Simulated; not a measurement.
# Se4Pb2La4, PBE: a self-consistent calculation at fixed positions

Program: an electronic-structure code (development build), plane waves with its own PAW datasets. The cell is a known structure type with other elements put in, then strained and with its atoms displaced. It was generated, and needn't be a real material.

## Input

Lengths are in Å, energies in eV and positions fractional. Keys for the starting density, mixing and convergence are left out.

```yaml
crystal:
  lattice:
    - [8.534739, 0.122649, 0.059386]
    - [0.122649, 8.463612, -0.075749]
    - [0.02938, -0.037476, 4.180603]
  atoms:
    - { symbol: Se, position: [0.374716, 0.905791, 0.991503] }
    - { symbol: Se, position: [0.124599, 0.399248, 0.028842] }
    - { symbol: Se, position: [0.621451, 0.136013, 0.001206] }
    - { symbol: Se, position: [0.878993, 0.631083, 0.990541] }
    - { symbol: Pb, position: [0.994333, 0.999875, 0.039322] }
    - { symbol: Pb, position: [0.495639, 0.530687, 0.014244] }
    - { symbol: La, position: [0.181061, 0.675422, 0.539787] }
    - { symbol: La, position: [0.299365, 0.167048, 0.48499] }
    - { symbol: La, position: [0.833762, 0.333598, 0.511076] }
    - { symbol: La, position: [0.681875, 0.825211, 0.487512] }
kpoints:
  mp_grid: { grid: [2, 2, 4], shift: [0.0, 0.5, 0.0] }
magnetization:
  spin_polarized: false
scf:
  occupations: { method: fermi_dirac }
  lower_state_search: "off"
hamiltonian:
  pseudopotentials: { kind: paw }
  xc: pbe
basis:
  ecutwfc: 420
```

## Result

- Free energy: -70701.5216 eV per cell, -7070.1522 eV per atom (its zero depends on the PAW datasets)
- Energy extrapolated to zero smearing: -70701.4074 eV per cell
- Valence electrons: 136
- k-points at the start of the run: 8
- Spin: not polarised

Electrons near each atom are the smooth valence density's integral over a sphere (radii in Å: Se 1.40, Pb 1.40, La 1.40). The spheres may overlap, only waves up to 11 Å⁻¹ are summed, and the values aren't ionic charges.

| Atom | Electrons |
|---|---|
| Se 1 | 15.02 |
| Se 2 | 15.04 |
| Se 3 | 14.95 |
| Se 4 | 15.03 |
| Pb 5 | 12.01 |
| Pb 6 | 11.98 |
| La 7 | 8.15 |
| La 8 | 8.15 |
| La 9 | 8.12 |
| La 10 | 8.13 |

Long-wave Fourier components of the smooth valence density, as its integral over the cell times exp(-iG·r), in electrons:

| h k l | d, Å | Re | Im |
|---|---|---|---|
| 1 0 0 | 8.531 | 1.99 | -1.21 |
| 0 1 0 | 8.460 | 0.25 | 2.11 |
| 1 1 0 | 6.096 | -14.4 | -0.24 |
| 1 -1 0 | 5.922 | -12.9 | -0.64 |
| 2 0 0 | 4.266 | 4.69 | 0.81 |
| 0 2 0 | 4.230 | 11.6 | -5.12 |
| 0 0 1 | 4.180 | 46.7 | -3.38 |
| 2 1 0 | 3.854 | -19.2 | 4.73 |
| 1 2 0 | 3.834 | 16.5 | -3.56 |
| 1 0 1 | 3.775 | -2.04 | -1.66 |
| 0 1 -1 | 3.775 | 3.18 | 1.93 |
| 2 -1 0 | 3.765 | 17.6 | 1.53 |
| 1 -2 0 | 3.747 | -16.6 | -11.2 |
| 1 0 -1 | 3.732 | -0.65 | 1.89 |

This state isn't known to be the ground state.
